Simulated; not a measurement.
# Zr2S2Ge2, PBE: a self-consistent calculation at fixed positions

Program: an electronic-structure code (development build), plane waves with its own PAW datasets. The cell is strained, with displaced atoms. It was generated, and needn't be a real material.

## Input

Lengths are in Å, energies in eV and positions fractional. Keys for the starting density, mixing and convergence are left out.

```yaml
crystal:
  lattice:
    - [3.665306, -0.042977, 0.064004]
    - [-0.042977, 3.627391, 0.100483]
    - [0.141547, 0.222221, 8.069236]
  atoms:
    - { symbol: Zr, position: [0.939151, 0.468567, 0.243207] }
    - { symbol: Zr, position: [0.469527, 0.955813, 0.714635] }
    - { symbol: S, position: [0.979161, 0.524842, 0.627522] }
    - { symbol: S, position: [0.485236, 0.963242, 0.371736] }
    - { symbol: Ge, position: [0.99193, 0.050344, 0.985896] }
    - { symbol: Ge, position: [0.540305, 0.457114, 0.977241] }
kpoints:
  mp_grid: { grid: [5, 5, 3], shift: [0.0, 0.5, 0.5] }
magnetization:
  spin_polarized: false
scf:
  occupations: { method: fermi_dirac }
  lower_state_search: "off"
hamiltonian:
  pseudopotentials: { kind: paw }
  xc: pbe
basis:
  ecutwfc: 420
```

## Result

- Free energy: -18767.4374 eV per cell, -3127.9062 eV per atom (its zero depends on the PAW datasets)
- Energy extrapolated to zero smearing: -18767.4256 eV per cell
- Valence electrons: 64
- k-points at the start of the run: 38
- Spin: not polarised

Electrons near each atom are the smooth valence density's integral over a sphere (radii in Å: Zr 1.40, S 1.32, Ge 1.40). The spheres may overlap, only waves up to 11 Å⁻¹ are summed, and the values aren't ionic charges.

| Atom | Electrons |
|---|---|
| Zr 1 | 10.03 |
| Zr 2 | 10.10 |
| S 3 | 5.47 |
| S 4 | 5.40 |
| Ge 5 | 13.43 |
| Ge 6 | 13.44 |

Long-wave Fourier components of the smooth valence density, as its integral over the cell times exp(-iG·r), in electrons:

| h k l | d, Å | Re | Im |
|---|---|---|---|
| 0 0 1 | 8.056 | 16.8 | 2.76 |
| 0 0 2 | 4.028 | 6.61 | 1.09 |
| 1 0 0 | 3.663 | -0.10 | 4.71 |
| 0 1 0 | 3.622 | -0.32 | -4.25 |
| 1 0 1 | 3.381 | 4.95 | -5.22 |
| 0 1 1 | 3.375 | -4.05 | 0.54 |
| 1 0 -1 | 3.290 | -0.75 | 11.8 |
| 0 1 -1 | 3.237 | 0.54 | -14.6 |
| 0 1 2 | 2.772 | 2.21 | -3.67 |
| 1 0 2 | 2.760 | -0.10 | -2.08 |
| 0 0 3 | 2.685 | 22.4 | 7.12 |
| 1 0 -2 | 2.663 | 0.82 | 5.00 |
| 0 1 -2 | 2.622 | -0.92 | -6.79 |
| 1 -1 0 | 2.608 | 2.39 | -2.03 |

This state isn't known to be the ground state.
